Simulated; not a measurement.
# NaRu, PBE: a self-consistent calculation at fixed positions

Program: an electronic-structure code (development build), plane waves with its own PAW datasets. The cell is a known structure type with other elements put in, at an estimated volume. It was generated, and needn't be a real material.

## Input

Lengths are in Å, energies in eV and positions fractional. Keys for the starting density, mixing and convergence are left out.

```yaml
crystal:
  lattice:
    - [3.236637, 0.0, 0.0]
    - [0.0, 3.236637, 0.0]
    - [0.0, 0.0, 3.236637]
  atoms:
    - { symbol: Na, position: [0.0, 0.0, 0.0] }
    - { symbol: Ru, position: [0.5, 0.5, 0.5] }
kpoints:
  mp_grid: { grid: [6, 6, 6], shift: [0.5, 0.5, 0.5] }
magnetization:
  spin_polarized: false
scf:
  occupations: { method: fermi_dirac, width: 0.0308 }
  lower_state_search: "off"
hamiltonian:
  pseudopotentials: { kind: paw }
  xc: pbe
basis:
  ecutwfc: 420
```

## Result

- Free energy: -7362.1212 eV per cell, -3681.0606 eV per atom (its zero depends on the PAW datasets)
- Energy extrapolated to zero smearing: -7362.1105 eV per cell
- Valence electrons: 25
- k-points at the start of the run: 10
- Spin: not polarised

Electrons near each atom are the smooth valence density's integral over a sphere (radii in Å: Na 1.40, Ru 1.40). The spheres may overlap, only waves up to 11 Å⁻¹ are summed, and the values aren't ionic charges.

| Atom | Electrons |
|---|---|
| Na 1 | 8.72 |
| Ru 2 | 14.80 |

Long-wave Fourier components of the smooth valence density, as its integral over the cell times exp(-iG·r), in electrons:

| h k l | d, Å | Re | Im |
|---|---|---|---|
| 0 0 1 | 3.237 | -3.41 | 0.00 |
| 0 1 0 | 3.237 | -3.41 | 0.00 |
| 1 0 0 | 3.237 | -3.41 | 0.00 |
| 0 1 1 | 2.289 | 12.9 | 0.00 |
| 0 1 -1 | 2.289 | 12.9 | 0.00 |
| 1 0 1 | 2.289 | 12.9 | 0.00 |
| 1 0 -1 | 2.289 | 12.9 | 0.00 |
| 1 1 0 | 2.289 | 12.9 | 0.00 |
| 1 -1 0 | 2.289 | 12.9 | 0.00 |
| 1 1 1 | 1.869 | -0.13 | 0.00 |
| 1 1 -1 | 1.869 | -0.13 | 0.00 |
| 1 -1 1 | 1.869 | -0.13 | 0.00 |
| 1 -1 -1 | 1.869 | -0.13 | 0.00 |
| 0 0 2 | 1.618 | 8.20 | 0.00 |

This state isn't known to be the ground state.
